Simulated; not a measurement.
# Cu2F4, r2SCAN50: a self-consistent calculation at fixed positions

Program: an electronic-structure code (development build), plane waves with its own PAW datasets. The cell is a known structure type with other elements put in, at an estimated volume. It was generated, and needn't be a real material.

## Input

Lengths are in Å, energies in eV and positions fractional. Keys for the starting density, mixing and convergence are left out.

```yaml
crystal:
  lattice:
    - [4.803486, 0.0, 0.0]
    - [0.0, 4.803486, 0.0]
    - [0.0, 0.0, 3.255218]
  atoms:
    - { symbol: Cu, position: [0.0, 0.0, 0.0], spin: -1.0 }
    - { symbol: Cu, position: [0.5, 0.5, 0.5], spin: 1.0 }
    - { symbol: F, position: [0.30341, 0.30341, 0.0] }
    - { symbol: F, position: [0.19659, 0.80341, 0.5] }
    - { symbol: F, position: [0.69659, 0.69659, 0.0] }
    - { symbol: F, position: [0.80341, 0.19659, 0.5] }
kpoints:
  mp_grid: { grid: [4, 4, 6], shift: [0, 0, 0] }
magnetization:
  spin_polarized: true
scf:
  occupations: { method: fermi_dirac }
hamiltonian:
  pseudopotentials: { kind: paw }
  xc: r2scan50
basis:
  ecutwfc: 500
```

## Result

- Free energy: -16491.4825 eV per cell, -2748.5804 eV per atom (its zero depends on the PAW datasets)
- Energy extrapolated to zero smearing: -16491.4825 eV per cell
- Valence electrons: 66
- k-points at the start of the run: 28
- Spin: collinear
- Total spin moment of the cell: about 0.0 μB

Electrons near each atom are the smooth valence density's integral over a sphere (radii in Å: Cu 1.40, F 0.96). The spheres may overlap, only waves up to 11 Å⁻¹ are summed, and the values aren't ionic charges. The spin moments are the program's own, from other spheres that don't overlap.

| Atom | Electrons | Spin moment, μB |
|---|---|---|
| Cu 1 | 18.14 | -0.93 |
| Cu 2 | 18.14 | 0.93 |
| F 3 | 6.80 | -0.01 |
| F 4 | 6.80 | 0.01 |
| F 5 | 6.80 | -0.01 |
| F 6 | 6.80 | 0.01 |

Long-wave Fourier components of the smooth valence density, as its integral over the cell times exp(-iG·r), in electrons:

| h k l | d, Å | Re | Im |
|---|---|---|---|
| 1 1 0 | 3.397 | 32.5 | 0.00 |
| 1 -1 0 | 3.397 | 32.5 | 0.00 |
| 0 1 1 | 2.695 | 20.4 | 0.00 |
| 0 1 -1 | 2.695 | 20.4 | 0.00 |
| 1 0 1 | 2.695 | 20.4 | 0.00 |
| 1 0 -1 | 2.695 | 20.4 | 0.00 |
| 0 2 0 | 2.402 | 10.8 | 0.00 |
| 2 0 0 | 2.402 | 10.8 | 0.00 |
| 1 1 1 | 2.350 | -16.7 | 0.00 |
| 1 1 -1 | 2.350 | -16.7 | 0.00 |
| 1 -1 1 | 2.350 | 16.7 | 0.00 |
| 1 -1 -1 | 2.350 | 16.7 | 0.00 |
| 1 2 0 | 2.148 | 10.3 | 0.00 |
| 1 -2 0 | 2.148 | -10.3 | 0.00 |

This state isn't known to be the ground state.
